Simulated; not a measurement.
# Ge4Se4Pt4, r2SCAN: a self-consistent calculation at fixed positions

Program: an electronic-structure code (development build), plane waves with its own PAW datasets. The cell is a crystal's, with a point defect. It was generated, and needn't be a real material.

## Input

Lengths are in Å, energies in eV and positions fractional. Keys for the starting density, mixing and convergence are left out.

```yaml
crystal:
  lattice:
    - [6.132274, 0.082508, -0.016805]
    - [0.08329, 6.235625, 0.050881]
    - [-0.016741, 0.05021, 6.160999]
  atoms:
    - { symbol: Ge, position: [0.379506, 0.131609, 0.625991] }
    - { symbol: Se, position: [0.624875, 0.88288, 0.109722] }
    - { symbol: Ge, position: [0.110947, 0.12632, 0.144247] }
    - { symbol: Ge, position: [0.893171, 0.894694, 0.590881] }
    - { symbol: Pt, position: [0.001939, 0.754739, 0.979166] }
    - { symbol: Pt, position: [0.983759, 0.264867, 0.517146] }
    - { symbol: Pt, position: [0.511101, 0.718354, 0.495956] }
    - { symbol: Pt, position: [0.504377, 0.26661, 0.01847] }
    - { symbol: Se, position: [0.643885, 0.379552, 0.398606] }
    - { symbol: Ge, position: [0.373793, 0.611757, 0.907077] }
    - { symbol: Se, position: [0.887446, 0.360076, 0.887525] }
    - { symbol: Se, position: [0.128163, 0.644967, 0.354218] }
kpoints:
  mp_grid: { grid: [3, 3, 3], shift: [0.0, 0.5, 0.0] }
magnetization:
  spin_polarized: false
scf:
  occupations: { method: fermi_dirac, width: 0.0311 }
  lower_state_search: "off"
hamiltonian:
  pseudopotentials: { kind: paw }
  xc: r2scan
basis:
  ecutwfc: 500
```

## Result

- Free energy: -89275.8907 eV per cell, -7439.6576 eV per atom (its zero depends on the PAW datasets)
- Energy extrapolated to zero smearing: -89275.8907 eV per cell
- Valence electrons: 192
- k-points at the start of the run: 14
- Spin: not polarised

Electrons near each atom are the smooth valence density's integral over a sphere (radii in Å: Ge 1.40, Se 1.40, Pt 1.40). The spheres may overlap, only waves up to 11 Å⁻¹ are summed, and the values aren't ionic charges.

| Atom | Electrons |
|---|---|
| Ge 1 | 12.71 |
| Se 2 | 15.11 |
| Ge 3 | 12.81 |
| Ge 4 | 12.88 |
| Pt 5 | 17.10 |
| Pt 6 | 17.27 |
| Pt 7 | 17.04 |
| Pt 8 | 17.11 |
| Se 9 | 15.43 |
| Ge 10 | 12.99 |
| Se 11 | 15.18 |
| Se 12 | 15.13 |

Long-wave Fourier components of the smooth valence density, as the integral over the cell of the density times exp(-iG·r), in electrons:

| h k l | d, Å | Re | Im |
|---|---|---|---|
| 0 1 0 | 6.233 | -5.94 | -2.40 |
| 0 0 1 | 6.160 | 0.42 | -5.40 |
| 1 0 0 | 6.130 | 3.22 | 5.54 |
| 1 1 0 | 4.431 | 9.93 | 0.12 |
| 0 1 1 | 4.418 | 6.36 | 1.19 |
| 1 0 -1 | 4.358 | -0.86 | -5.79 |
| 0 1 -1 | 4.346 | -3.68 | 1.45 |
| 1 0 1 | 4.333 | -2.06 | -0.09 |
| 1 -1 0 | 4.313 | -1.45 | 1.34 |
| 1 1 1 | 3.610 | -2.16 | 18.6 |
| 1 1 -1 | 3.584 | -7.22 | 22.0 |
| 1 -1 -1 | 3.559 | -2.72 | -11.5 |
| 1 -1 1 | 3.508 | -2.96 | -10.5 |
| 0 2 0 | 3.117 | -43.8 | 3.27 |

This state isn't known to be the ground state.
